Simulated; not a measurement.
# Ba2Cd2Sb2F2Cl6Cs2V2, PBE: a self-consistent calculation at fixed positions

Program: an electronic-structure code (development build), plane waves with its own PAW datasets. The cell is a stack of two films. It was generated, and needn't be a real material.

## Input

Lengths are in Å, energies in eV and positions fractional. Keys for the starting density, mixing and convergence are left out.

```yaml
crystal:
  lattice:
    - [6.211185, -0.011507, -0.002142]
    - [-1.592074, -8.593741, -0.013223]
    - [-0.003234, 0.014872, 9.349989]
  atoms:
    - { symbol: Ba, position: [0.974382, 0.53761, 0.176853] }
    - { symbol: Ba, position: [0.621512, 0.795467, 0.28675] }
    - { symbol: Cd, position: [0.036492, 0.167215, 0.228854] }
    - { symbol: Cd, position: [0.542596, 0.169679, 0.230305] }
    - { symbol: Sb, position: [0.171387, 0.946908, 0.365489] }
    - { symbol: Sb, position: [0.398295, 0.384162, 0.103661] }
    - { symbol: F, position: [0.808294, 0.698866, 0.03335] }
    - { symbol: F, position: [0.321771, 0.713247, 0.040235] }
    - { symbol: Cl, position: [0.371215, 0.669991, 0.578725] }
    - { symbol: Cl, position: [0.867983, 0.919285, 0.497165] }
    - { symbol: Cl, position: [0.356701, 0.411874, 0.857424] }
    - { symbol: Cl, position: [0.868727, 0.177856, 0.779286] }
    - { symbol: Cl, position: [0.357601, 0.94993, 0.866931] }
    - { symbol: Cl, position: [0.87309, 0.449894, 0.49944] }
    - { symbol: Cs, position: [0.362847, 0.168946, 0.597615] }
    - { symbol: Cs, position: [0.852907, 0.666708, 0.758915] }
    - { symbol: V, position: [0.119677, 0.170519, 0.951118], spin: 2.0 }
    - { symbol: V, position: [0.602225, 0.172035, 0.943432], spin: -2.0 }
kpoints:
  mp_grid: { grid: [3, 2, 2], shift: [0.0, 0.0, 0.5] }
magnetization:
  spin_polarized: true
scf:
  occupations: { method: gaussian, width: 0.0937 }
hamiltonian:
  pseudopotentials: { kind: paw }
  xc: pbe
basis:
  ecutwfc: 420
```

## Result

- Free energy: -66647.1326 eV per cell, -3702.6185 eV per atom (its zero depends on the PAW datasets)
- Energy extrapolated to zero smearing: -66647.1260 eV per cell
- Valence electrons: 190
- k-points at the start of the run: 6
- Spin: collinear
- Total spin moment of the cell: about 0.0 μB

Electrons near each atom are the smooth valence density's integral over a sphere (radii in Å: Ba 1.40, Cd 1.40, Sb 1.40, F 0.96, Cl 1.28, Cs 1.40, V 1.40). The spheres may overlap, only waves up to 11 Å⁻¹ are summed, and the values aren't ionic charges. The spin moments are the program's own, from other spheres that don't overlap.

| Atom | Electrons | Spin moment, μB |
|---|---|---|
| Ba 1 | 7.43 | 0.00 |
| Ba 2 | 7.42 | 0.00 |
| Cd 3 | 18.91 | 0.01 |
| Cd 4 | 18.92 | -0.01 |
| Sb 5 | 13.40 | 0.00 |
| Sb 6 | 13.38 | 0.00 |
| F 7 | 6.70 | 0.00 |
| F 8 | 6.63 | 0.00 |
| Cl 9 | 6.17 | 0.00 |
| Cl 10 | 6.44 | 0.00 |
| Cl 11 | 6.30 | -0.03 |
| Cl 12 | 6.37 | 0.02 |
| Cl 13 | 6.22 | -0.01 |
| Cl 14 | 6.19 | -0.01 |
| Cs 15 | 6.76 | 0.00 |
| Cs 16 | 6.72 | 0.00 |
| V 17 | 12.12 | 2.03 |
| V 18 | 12.11 | -1.97 |

Long-wave Fourier components of the smooth valence density, as its integral over the cell times exp(-iG·r), in electrons:

| h k l | d, Å | Re | Im |
|---|---|---|---|
| 0 0 1 | 9.350 | 29.9 | -36.5 |
| 0 1 0 | 8.597 | 22.8 | -35.9 |
| 0 1 -1 | 6.338 | 4.85 | -11.2 |
| 0 1 1 | 6.318 | -22.9 | -35.6 |
| 1 0 0 | 6.109 | -3.15 | -13.3 |
| 1 -1 0 | 5.467 | 12.7 | -13.7 |
| 1 0 -1 | 5.117 | -9.01 | -2.95 |
| 1 0 1 | 5.111 | -17.4 | -7.75 |
| 1 -1 1 | 4.721 | 1.49 | -0.92 |
| 1 -1 -1 | 4.718 | 8.87 | 8.82 |
| 0 0 2 | 4.675 | -7.89 | 0.04 |
| 1 1 0 | 4.603 | -3.44 | -0.43 |
| 0 2 0 | 4.298 | -26.6 | -35.1 |
| 1 1 -1 | 4.134 | -4.20 | 14.1 |

This state isn't known to be the ground state.
